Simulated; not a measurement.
# Sn3Rh3Tm3, PBE: a self-consistent calculation at fixed positions

Program: an electronic-structure code (development build), plane waves with its own PAW datasets. The cell is strained, with displaced atoms. It was generated, and needn't be a real material.

## Input

Lengths are in Å, energies in eV and positions fractional. Keys for the starting density, mixing and convergence are left out.

```yaml
crystal:
  lattice:
    - [3.783451, 6.579654, -0.048046]
    - [-3.896947, 6.645181, -0.02493]
    - [-0.011318, -0.020627, 3.745135]
  atoms:
    - { symbol: Sn, position: [0.729077, 0.288395, 0.528571] }
    - { symbol: Sn, position: [0.25552, 0.005836, 0.50183] }
    - { symbol: Sn, position: [0.992832, 0.737975, 0.435196] }
    - { symbol: Rh, position: [0.361341, 0.308723, 0.511239] }
    - { symbol: Rh, position: [0.683972, 0.664106, 0.522573] }
    - { symbol: Tm, position: [0.434877, 0.561283, 0.034985] }
    - { symbol: Tm, position: [0.586863, 0.99214, 0.027722] }
    - { symbol: Tm, position: [0.987143, 0.406072, 0.005026] }
    - { symbol: Rh, position: [0.023204, 0.988875, 0.996841] }
kpoints:
  mp_grid: { grid: [3, 3, 5], shift: [0.5, 0.0, 0.0] }
magnetization:
  spin_polarized: false
scf:
  occupations: { method: fermi_dirac }
  lower_state_search: "off"
hamiltonian:
  pseudopotentials: { kind: paw }
  xc: pbe
basis:
  ecutwfc: 420
```

## Result

- Free energy: -76021.2795 eV per cell, -8446.8088 eV per atom (its zero depends on the PAW datasets)
- Energy extrapolated to zero smearing: -76020.6910 eV per cell
- Valence electrons: 162
- k-points at the start of the run: 23
- Spin: not polarised

Electrons near each atom are the smooth valence density's integral over a sphere (radii in Å: Sn 1.40, Rh 1.40, Tm 1.40). The spheres may overlap, only waves up to 11 Å⁻¹ are summed, and the values aren't ionic charges.

| Atom | Electrons |
|---|---|
| Sn 1 | 12.43 |
| Sn 2 | 12.42 |
| Sn 3 | 12.36 |
| Rh 4 | 16.26 |
| Rh 5 | 16.32 |
| Tm 6 | 20.97 |
| Tm 7 | 20.95 |
| Tm 8 | 20.96 |
| Rh 9 | 16.35 |

Long-wave Fourier components of the smooth valence density, as its integral over the cell times exp(-iG·r), in electrons:

| h k l | d, Å | Re | Im |
|---|---|---|---|
| 0 1 0 | 6.691 | -5.57 | -2.98 |
| 1 1 0 | 6.611 | -4.97 | -4.18 |
| 1 0 0 | 6.592 | -6.89 | 4.75 |
| 1 2 0 | 3.851 | -3.22 | 10.8 |
| 1 -1 0 | 3.840 | 9.98 | -0.29 |
| 2 1 0 | 3.795 | 5.64 | -22.4 |
| 0 0 1 | 3.745 | 11.8 | -6.56 |
| 0 2 0 | 3.345 | 24.6 | 6.83 |
| 2 2 0 | 3.306 | 22.1 | -0.32 |
| 2 0 0 | 3.296 | 28.2 | -1.31 |
| 1 1 -1 | 3.274 | 0.07 | -2.29 |
| 1 0 -1 | 3.271 | 6.62 | -0.74 |
| 0 1 -1 | 3.268 | -2.53 | 0.07 |
| 0 1 1 | 3.268 | 8.55 | 0.08 |

This state isn't known to be the ground state.
